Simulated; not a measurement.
# CaCl6Pd, r2SCAN: a self-consistent calculation at fixed positions

Program: an electronic-structure code (development build), plane waves with its own PAW datasets. The cell is a known structure type with other elements put in, at an estimated volume. It was generated, and needn't be a real material.

## Input

Lengths are in Å, energies in eV and positions fractional. Keys for the starting density, mixing and convergence are left out.

```yaml
crystal:
  lattice:
    - [3.249009, 5.627447, 0.0]
    - [-3.249009, 5.627447, 0.0]
    - [-3.249009, 1.875811, 6.089019]
  atoms:
    - { symbol: Ca, position: [0.5, 0.0, 0.5] }
    - { symbol: Cl, position: [0.249, 0.846, 0.79] }
    - { symbol: Cl, position: [0.905, 0.459, 0.79] }
    - { symbol: Cl, position: [0.636, 0.115, 0.79] }
    - { symbol: Cl, position: [0.751, 0.154, 0.21] }
    - { symbol: Cl, position: [0.095, 0.541, 0.21] }
    - { symbol: Cl, position: [0.364, 0.885, 0.21] }
    - { symbol: Pd, position: [0.0, 0.0, 0.0] }
kpoints:
  mp_grid: { grid: [4, 4, 3], shift: [0.0, 0.5, 0.0] }
magnetization:
  spin_polarized: false
scf:
  occupations: { method: gaussian, width: 0.0225 }
  lower_state_search: "off"
hamiltonian:
  pseudopotentials: { kind: paw }
  xc: r2scan
basis:
  ecutwfc: 500
```

## Result

- Free energy: -15318.4938 eV per cell, -1914.8117 eV per atom (its zero depends on the PAW datasets)
- Energy extrapolated to zero smearing: -15318.4938 eV per cell
- Valence electrons: 70
- k-points at the start of the run: 24
- Spin: not polarised

Electrons near each atom are the smooth valence density's integral over a sphere (radii in Å: Ca 1.40, Cl 1.28, Pd 1.40). The spheres may overlap, only waves up to 11 Å⁻¹ are summed, and the values aren't ionic charges.

| Atom | Electrons |
|---|---|
| Ca 1 | 8.33 |
| Cl 2 | 6.18 |
| Cl 3 | 6.18 |
| Cl 4 | 6.18 |
| Cl 5 | 6.18 |
| Cl 6 | 6.18 |
| Cl 7 | 6.18 |
| Pd 8 | 17.26 |

Long-wave Fourier components of the smooth valence density, as its integral over the cell times exp(-iG·r), in electrons:

| h k l | d, Å | Re | Im |
|---|---|---|---|
| 0 0 1 | 6.089 | 16.6 | 0.00 |
| 1 0 0 | 5.378 | 9.50 | 0.00 |
| 0 1 1 | 5.378 | 9.50 | 0.00 |
| 1 1 0 | 5.378 | 9.50 | 0.00 |
| 1 0 -1 | 4.791 | 25.7 | 0.00 |
| 0 1 0 | 4.791 | 25.7 | 0.00 |
| 1 1 1 | 4.791 | 25.7 | 0.00 |
| 0 1 2 | 3.546 | 16.6 | 0.00 |
| 1 0 1 | 3.546 | 16.6 | 0.00 |
| 1 1 -1 | 3.546 | 16.6 | 0.00 |
| 2 1 0 | 3.249 | 7.00 | 0.00 |
| 1 2 1 | 3.249 | 7.00 | 0.00 |
| 1 -1 -1 | 3.249 | 7.00 | 0.00 |
| 0 1 -1 | 3.064 | 5.84 | 0.00 |

This state isn't known to be the ground state.
